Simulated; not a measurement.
# AgS2Cu, a composed functional: a self-consistent calculation at fixed positions

Program: an electronic-structure code (development build), plane waves with its own PAW datasets. The cell is a known structure type with other elements put in, at an estimated volume. It was generated, and needn't be a real material.

## Input

Lengths are in Å, energies in eV and positions fractional. Keys for the starting density, mixing and convergence are left out.

```yaml
crystal:
  lattice:
    - [1.73287956, 3.00143418, 0.0]
    - [-1.73287956, 3.00143418, 0.0]
    - [0.0, -2.00095678, 6.79833411]
  atoms:
    - { symbol: Ag, position: [0.0, 0.0, 0.0] }
    - { symbol: S, position: [0.142, 0.142, 0.426] }
    - { symbol: S, position: [0.26, 0.26, 0.78] }
    - { symbol: Cu, position: [0.858, 0.858, 0.574], spin: 1.0 }
kpoints:
  mp_grid: { grid: [4, 4, 2], shift: [0, 0, 0] }
magnetization:
  spin_polarized: true
scf:
  occupations: { method: fermi_dirac }
hamiltonian:
  pseudopotentials: { kind: paw }
  xc:
    exchange: pbe
    correlation: pbe
    exx: { coeff: 0.197, omega: 0.147 }
basis:
  ecutwfc: 420
```

## Result

The hybrid ran on the mesh above. Its free energy and density were then corrected to a 6×6×3 mesh, by adding the change that a PBE run showed between the two meshes.

- Free energy: -16020.9139 eV per cell, -4005.2285 eV per atom (its zero depends on the PAW datasets)
- Valence electrons: 50
- k-points at the start of the run: 14
- Spin: collinear
- Total spin moment of the cell: about 0.9 μB

Electrons near each atom are the smooth valence density's integral over a sphere (radii in Å: Ag 1.40, S 1.32, Cu 1.40). The spheres may overlap, only waves up to 11 Å⁻¹ are summed, and the values aren't ionic charges. The spin moments are the program's own, from other spheres that don't overlap.

| Atom | Electrons | Spin moment, μB |
|---|---|---|
| Ag 1 | 18.06 | 0.05 |
| S 2 | 5.43 | 0.24 |
| S 3 | 5.51 | 0.22 |
| Cu 4 | 19.01 | 0.21 |

Long-wave Fourier components of the smooth valence density, as its integral over the cell times exp(-iG·r), in electrons:

| h k l | d, Å | Re | Im |
|---|---|---|---|
| 0 0 1 | 6.798 | -2.25 | 10.7 |
| 0 0 2 | 3.399 | 21.8 | -8.46 |
| 0 1 0 | 2.970 | 23.1 | 6.85 |
| 1 0 0 | 2.970 | 23.1 | 6.85 |
| 1 1 -1 | 2.970 | 23.0 | -6.85 |
| 0 1 -1 | 2.879 | 6.37 | -12.0 |
| 1 0 -1 | 2.879 | 6.37 | -12.0 |
| 1 1 0 | 2.879 | 6.37 | 12.0 |
| 0 1 1 | 2.587 | -0.97 | -5.30 |
| 1 0 1 | 2.587 | -0.97 | -5.30 |
| 1 1 -2 | 2.587 | -0.96 | 5.30 |
| 0 1 -2 | 2.417 | 6.43 | 12.6 |
| 1 0 -2 | 2.417 | 6.43 | 12.6 |
| 1 1 1 | 2.417 | 6.43 | -12.6 |

This state isn't known to be the ground state.
